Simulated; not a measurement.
# Bi4Cu4, a composed functional: a self-consistent calculation at fixed positions

Program: an electronic-structure code (development build), plane waves with its own PAW datasets. The cell is strained, with displaced atoms. It was generated, and needn't be a real material.

## Input

Lengths are in Å, energies in eV and positions fractional. Keys for the starting density, mixing and convergence are left out.

```yaml
crystal:
  lattice:
    - [5.13428, -0.003948, -0.033829]
    - [-0.003219, 4.167483, -0.022079]
    - [-0.051285, -0.041053, 7.722773]
  atoms:
    - { symbol: Bi, position: [0.222543, 0.535766, 0.197492] }
    - { symbol: Bi, position: [0.759937, 0.42698, 0.811878] }
    - { symbol: Cu, position: [0.237207, 0.029157, 0.409691] }
    - { symbol: Cu, position: [0.772921, 0.034794, 0.589475] }
    - { symbol: Bi, position: [0.25053, 0.010288, 0.766057] }
    - { symbol: Bi, position: [0.754276, 0.981519, 0.248145] }
    - { symbol: Cu, position: [0.016049, 0.544188, 0.515264] }
    - { symbol: Cu, position: [0.499714, 0.522844, 0.494703] }
kpoints:
  mp_grid: { grid: [2, 3, 2], shift: [0, 0, 0] }
magnetization:
  spin_polarized: false
scf:
  occupations: { method: cold, width: 0.0448 }
hamiltonian:
  pseudopotentials: { kind: paw }
  xc: { exchange: pbe, correlation: pbe, exx: { coeff: 0.442 } }
basis:
  ecutwfc: 420
```

## Result

The hybrid ran on the mesh above. Its free energy and density were then corrected to a 4×4×3 mesh, by adding the change that a PBE run showed between the two meshes.

- Free energy: -76085.2704 eV per cell, -9510.6588 eV per atom (its zero depends on the PAW datasets)
- Valence electrons: 136
- k-points at the start of the run: 8
- Spin: not polarised

Electrons near each atom are the smooth valence density's integral over a sphere (radii in Å: Bi 1.40, Cu 1.40). The spheres may overlap, only waves up to 11 Å⁻¹ are summed, and the values aren't ionic charges.

| Atom | Electrons |
|---|---|
| Bi 1 | 12.96 |
| Bi 2 | 12.95 |
| Cu 3 | 18.88 |
| Cu 4 | 18.97 |
| Bi 5 | 12.82 |
| Bi 6 | 12.85 |
| Cu 7 | 18.84 |
| Cu 8 | 18.74 |

Long-wave Fourier components of the smooth valence density, as the integral over the cell of the density times exp(-iG·r), in electrons:

| h k l | d, Å | Re | Im |
|---|---|---|---|
| 0 0 1 | 7.722 | -56.0 | 0.71 |
| 1 0 0 | 5.134 | 6.78 | -1.72 |
| 1 0 -1 | 4.302 | 13.9 | 0.20 |
| 1 0 1 | 4.249 | -18.1 | 2.69 |
| 0 1 0 | 4.167 | 1.33 | -1.45 |
| 0 0 2 | 3.861 | 11.2 | 0.71 |
| 0 1 -1 | 3.684 | -8.15 | -1.99 |
| 0 1 1 | 3.651 | 7.03 | -2.38 |
| 1 -1 0 | 3.238 | -2.91 | 0.43 |
| 1 1 0 | 3.233 | 7.13 | 3.18 |
| 1 0 -2 | 3.106 | -18.1 | 4.14 |
| 1 0 2 | 3.066 | 17.0 | -6.16 |
| 1 1 -1 | 3.000 | -17.0 | -7.94 |
| 1 -1 -1 | 2.986 | -18.4 | 4.96 |

This state isn't known to be the ground state.
